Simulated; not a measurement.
# Cr4O6, r2SCAN: a self-consistent calculation at fixed positions

Program: an electronic-structure code (development build), plane waves with its own PAW datasets. The cell is strained, with displaced atoms. It was generated, and needn't be a real material.

## Input

Lengths are in Å, energies in eV and positions fractional. Keys for the starting density, mixing and convergence are left out.

```yaml
crystal:
  lattice:
    - [5.33109512, -0.01037876, 0.00026736]
    - [3.04928484, 4.36068777, -0.00349921]
    - [3.05489162, 1.58230952, 4.06457657]
  atoms:
    - { symbol: Cr, position: [0.11231365, 0.09243338, 0.10963279], spin: 3.0 }
    - { symbol: Cr, position: [0.39937764, 0.39276914, 0.38844106], spin: 3.0 }
    - { symbol: Cr, position: [0.90780286, 0.87645199, 0.90887159], spin: 3.0 }
    - { symbol: Cr, position: [0.59065547, 0.61262725, 0.59781883], spin: 3.0 }
    - { symbol: O, position: [0.69558623, 0.79057768, 0.26169334] }
    - { symbol: O, position: [0.26858582, 0.69501451, 0.79593888] }
    - { symbol: O, position: [0.79253566, 0.2530257, 0.6841906] }
    - { symbol: O, position: [0.28625021, 0.19759048, 0.75829708] }
    - { symbol: O, position: [0.73579456, 0.30434365, 0.21427665] }
    - { symbol: O, position: [0.20914732, 0.74550884, 0.30134078] }
kpoints:
  mp_grid: { grid: [5, 5, 5], shift: [0.0, 0.5, 0.0] }
magnetization:
  spin_polarized: true
scf:
  occupations: { method: cold, width: 0.25 }
hamiltonian:
  pseudopotentials: { kind: paw }
  xc: r2scan
basis:
  ecutwfc: 500
```

## Result

- Free energy: -16914.3780 eV per cell, -1691.4378 eV per atom (its zero depends on the PAW datasets)
- Energy extrapolated to zero smearing: -16914.3820 eV per cell
- Valence electrons: 92
- k-points at the start of the run: 63
- Spin: collinear
- Total spin moment of the cell: about 0.7 μB

Electrons near each atom are the smooth valence density's integral over a sphere (radii in Å: Cr 1.40, O 0.95). The spheres may overlap, only waves up to 11 Å⁻¹ are summed, and the values aren't ionic charges. The spin moments are the program's own, from other spheres that don't overlap.

| Atom | Electrons | Spin moment, μB |
|---|---|---|
| Cr 1 | 18.55 | -0.57 |
| Cr 2 | 18.97 | 0.45 |
| Cr 3 | 17.98 | 0.76 |
| Cr 4 | 19.79 | -0.24 |
| O 5 | 6.76 | 0.00 |
| O 6 | 6.87 | 0.00 |
| O 7 | 6.29 | 0.01 |
| O 8 | 6.50 | 0.01 |
| O 9 | 6.60 | 0.00 |
| O 10 | 6.65 | 0.00 |

Long-wave Fourier components of the smooth valence density, as its integral over the cell times exp(-iG·r), in electrons:

| h k l | d, Å | Re | Im |
|---|---|---|---|
| 1 1 1 | 4.503 | -0.54 | 0.65 |
| 1 0 0 | 4.071 | -1.82 | -1.79 |
| 0 1 0 | 4.068 | -0.65 | 2.01 |
| 0 0 1 | 4.066 | -0.84 | -1.97 |
| 1 0 1 | 3.613 | 21.4 | -1.14 |
| 1 1 0 | 3.605 | 20.1 | -0.79 |
| 0 1 1 | 3.604 | 18.9 | 0.85 |
| 2 1 1 | 2.651 | -36.6 | -1.45 |
| 1 1 2 | 2.647 | -36.2 | -0.62 |
| 1 2 1 | 2.646 | -37.2 | -1.52 |
| 1 -1 0 | 2.465 | 24.6 | -1.52 |
| 0 1 -1 | 2.463 | 24.5 | 1.33 |
| 1 0 -1 | 2.462 | 24.1 | -1.62 |
| 2 1 2 | 2.285 | 2.15 | 4.02 |

This state isn't known to be the ground state.
